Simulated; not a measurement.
# O7SrAl2B2, r2SCAN: a self-consistent calculation at fixed positions

Program: an electronic-structure code (development build), plane waves with its own PAW datasets. The cell is strained, with displaced atoms. It was generated, and needn't be a real material.

## Input

Lengths are in Å, energies in eV and positions fractional. Keys for the starting density, mixing and convergence are left out.

```yaml
crystal:
  lattice:
    - [2.537125, 4.207322, 0.08678]
    - [-2.446273, 4.154868, 0.027871]
    - [0.06556, -2.679697, 7.962202]
  atoms:
    - { symbol: O, position: [0.509783, 0.481058, 0.50406] }
    - { symbol: O, position: [0.325843, 0.925994, 0.788547] }
    - { symbol: O, position: [0.510364, 0.323335, 0.790987] }
    - { symbol: O, position: [0.950943, 0.505311, 0.786862] }
    - { symbol: O, position: [0.495425, 0.016187, 0.20614] }
    - { symbol: O, position: [0.045658, 0.674984, 0.205713] }
    - { symbol: O, position: [0.692721, 0.492851, 0.20951] }
    - { symbol: Sr, position: [0.999806, 0.004894, 0.000715] }
    - { symbol: Al, position: [0.572755, 0.567833, 0.707789] }
    - { symbol: Al, position: [0.429114, 0.425495, 0.275659] }
    - { symbol: B, position: [0.751268, 0.723104, 0.206864] }
    - { symbol: B, position: [0.259493, 0.258597, 0.797498] }
kpoints:
  mp_grid: { grid: [4, 4, 3], shift: [0.5, 0.5, 0.0] }
magnetization:
  spin_polarized: false
scf:
  occupations: { method: fermi_dirac }
  lower_state_search: "off"
hamiltonian:
  pseudopotentials: { kind: paw }
  xc: r2scan
basis:
  ecutwfc: 500
```

## Result

- Free energy: -8945.9834 eV per cell, -745.4986 eV per atom (its zero depends on the PAW datasets)
- Energy extrapolated to zero smearing: -8945.9834 eV per cell
- Valence electrons: 64
- k-points at the start of the run: 24
- Spin: not polarised

Electrons near each atom are the smooth valence density's integral over a sphere (radii in Å: O 0.95, Sr 1.40, Al 1.40, B 1.15). The spheres may overlap, only waves up to 11 Å⁻¹ are summed, and the values aren't ionic charges.

| Atom | Electrons |
|---|---|
| O 1 | 5.86 |
| O 2 | 5.96 |
| O 3 | 5.96 |
| O 4 | 5.95 |
| O 5 | 5.97 |
| O 6 | 6.02 |
| O 7 | 6.10 |
| Sr 8 | 8.01 |
| Al 9 | 5.65 |
| Al 10 | 4.27 |
| B 11 | 5.88 |
| B 12 | 4.62 |

Long-wave Fourier components of the smooth valence density, as its integral over the cell times exp(-iG·r), in electrons:

| h k l | d, Å | Re | Im |
|---|---|---|---|
| 0 0 1 | 7.997 | 11.8 | 0.22 |
| 1 0 0 | 4.276 | -5.94 | 0.95 |
| 0 1 0 | 4.171 | -6.69 | 0.89 |
| 1 1 -1 | 4.099 | -5.88 | -2.30 |
| 1 0 -1 | 4.020 | 2.50 | 0.54 |
| 0 1 -1 | 4.006 | 2.47 | 1.37 |
| 0 0 2 | 3.998 | -20.3 | -1.15 |
| 1 1 0 | 3.980 | 2.97 | -1.38 |
| 1 0 1 | 3.563 | 17.3 | -1.01 |
| 0 1 1 | 3.452 | 16.9 | 0.40 |
| 1 1 -2 | 3.387 | 16.3 | 0.78 |
| 1 1 1 | 3.194 | 0.73 | 1.02 |
| 0 1 -2 | 3.187 | 1.15 | -2.21 |
| 1 0 -2 | 3.157 | 0.59 | 0.01 |

This state isn't known to be the ground state.
